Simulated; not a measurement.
# I4, r2SCAN: a self-consistent calculation at fixed positions

Program: an electronic-structure code (development build), plane waves with its own PAW datasets. The cell is strained, with displaced atoms. It was generated, and needn't be a real material.

## Input

Lengths are in Å, energies in eV and positions fractional. Keys for the starting density, mixing and convergence are left out.

```yaml
crystal:
  lattice:
    - [3.67734, 2.350932, 0.011674]
    - [3.695941, -2.379315, 0.007723]
    - [-0.026556, -0.008254, -10.304777]
  atoms:
    - { symbol: I, position: [0.179715, 0.862236, 0.846039] }
    - { symbol: I, position: [0.275459, 0.660157, 0.373178] }
    - { symbol: I, position: [0.779225, 0.231638, 0.143343] }
    - { symbol: I, position: [0.655278, 0.3435, 0.606045] }
kpoints:
  mp_grid: { grid: [5, 5, 2], shift: [0.5, 0.5, 0.0] }
magnetization:
  spin_polarized: false
scf:
  occupations: { method: fermi_dirac }
  lower_state_search: "off"
hamiltonian:
  pseudopotentials: { kind: paw }
  xc: r2scan
basis:
  ecutwfc: 500
```

## Result

- Free energy: -30111.2652 eV per cell, -7527.8163 eV per atom (its zero depends on the PAW datasets)
- Energy extrapolated to zero smearing: -30111.2383 eV per cell
- Valence electrons: 68
- k-points at the start of the run: 26
- Spin: not polarised

Electrons near each atom are the smooth valence density's integral over a sphere (radii in Å: I 1.40). The spheres may overlap, only waves up to 11 Å⁻¹ are summed, and the values aren't ionic charges.

| Atom | Electrons |
|---|---|
| I 1 | 14.90 |
| I 2 | 14.91 |
| I 3 | 14.90 |
| I 4 | 14.91 |

Long-wave Fourier components of the smooth valence density, as its integral over the cell times exp(-iG·r), in electrons:

| h k l | d, Å | Re | Im |
|---|---|---|---|
| 0 0 1 | 10.305 | -4.70 | -0.90 |
| 0 0 2 | 5.152 | -5.15 | -0.15 |
| 0 1 0 | 3.995 | -3.96 | -2.72 |
| 1 0 0 | 3.967 | -1.34 | -0.98 |
| 0 1 -1 | 3.727 | 18.1 | -7.11 |
| 0 1 1 | 3.723 | 11.2 | 4.29 |
| 1 0 -1 | 3.708 | 7.07 | 1.87 |
| 1 0 1 | 3.697 | 14.2 | 1.32 |
| 1 1 0 | 3.687 | 45.1 | 0.83 |
| 1 1 -1 | 3.477 | -7.76 | -4.95 |
| 1 1 1 | 3.465 | 1.95 | -5.52 |
| 0 0 3 | 3.435 | -8.28 | 0.45 |
| 0 1 -2 | 3.159 | 31.0 | -7.96 |
| 0 1 2 | 3.155 | -38.9 | 2.52 |

This state isn't known to be the ground state.
